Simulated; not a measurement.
# Li2O4Fe2, r2SCAN: a self-consistent calculation at fixed positions

Program: an electronic-structure code (development build), plane waves with its own PAW datasets. The cell is a known structure type with other elements put in, at an estimated volume. It was generated, and needn't be a real material.

## Input

Lengths are in Å, energies in eV and positions fractional. Keys for the starting density, mixing and convergence are left out.

```yaml
crystal:
  lattice:
    - [-0.04935541, 3.78204866, -4.81235502]
    - [2.9143368, -1.26068289, 0.0]
    - [0.04935541, 1.26068289, 4.81235502]
  atoms:
    - { symbol: Li, position: [0.0, 0.5, 0.5] }
    - { symbol: Li, position: [0.5, 0.5, 0.0] }
    - { symbol: O, position: [0.27805, 0.8895, 0.05535] }
    - { symbol: O, position: [0.77805, 0.8895, 0.55535] }
    - { symbol: O, position: [0.22195, 0.1105, 0.44465] }
    - { symbol: O, position: [0.72195, 0.1105, 0.94465] }
    - { symbol: Fe, position: [0.0, 0.0, 0.0], spin: 4.0 }
    - { symbol: Fe, position: [0.5, 0.0, 0.5], spin: -4.0 }
kpoints:
  mp_grid: { grid: [4, 6, 5], shift: [0.0, 0.0, 0.0] }
magnetization:
  spin_polarized: true
scf:
  occupations: { method: tetrahedron }
hamiltonian:
  pseudopotentials: { kind: paw }
  xc: r2scan
basis:
  ecutwfc: 500
```

## Result

- Free energy: -11657.1497 eV per cell, -1457.1437 eV per atom (its zero depends on the PAW datasets)
- Valence electrons: 62
- k-points at the start of the run: 62
- Spin: collinear
- Total spin moment of the cell: about 0.0 μB

Electrons near each atom are the smooth valence density's integral over a sphere (radii in Å: Li 1.40, O 0.95, Fe 1.40). The spheres may overlap, only waves up to 11 Å⁻¹ are summed, and the values aren't ionic charges. The spin moments are the program's own, from other spheres that don't overlap.

| Atom | Electrons | Spin moment, μB |
|---|---|---|
| Li 1 | 3.08 | 0.00 |
| Li 2 | 3.08 | 0.00 |
| O 3 | 5.97 | 0.00 |
| O 4 | 5.97 | 0.00 |
| O 5 | 5.97 | 0.00 |
| O 6 | 5.97 | 0.00 |
| Fe 7 | 18.74 | 2.18 |
| Fe 8 | 18.74 | -2.18 |

Long-wave Fourier components of the smooth valence density, as the integral over the cell of the density times exp(-iG·r), in electrons:

| h k l | d, Å | Re | Im |
|---|---|---|---|
| 1 0 -1 | 4.812 | 26.4 | 0.00 |
| 0 1 0 | 2.914 | 32.0 | 0.00 |
| 1 -1 -1 | 2.504 | 15.5 | 0.00 |
| 1 1 -1 | 2.482 | 35.0 | 0.00 |
| 2 0 -2 | 2.406 | 8.71 | 0.00 |
| 2 -1 0 | 2.252 | 8.43 | 0.00 |
| 1 0 1 | 2.252 | 8.43 | 0.00 |
| 1 -1 1 | 2.248 | 8.55 | 0.00 |
| 2 0 0 | 2.248 | 8.55 | 0.00 |
| 0 0 2 | 1.881 | 27.5 | 0.00 |
| 3 -1 -1 | 1.881 | 27.5 | 0.00 |
| 0 1 -2 | 1.873 | 14.9 | 0.00 |
| 3 0 -1 | 1.873 | 14.9 | 0.00 |
| 2 -1 -2 | 1.865 | 2.54 | 0.00 |

This state isn't known to be the ground state.
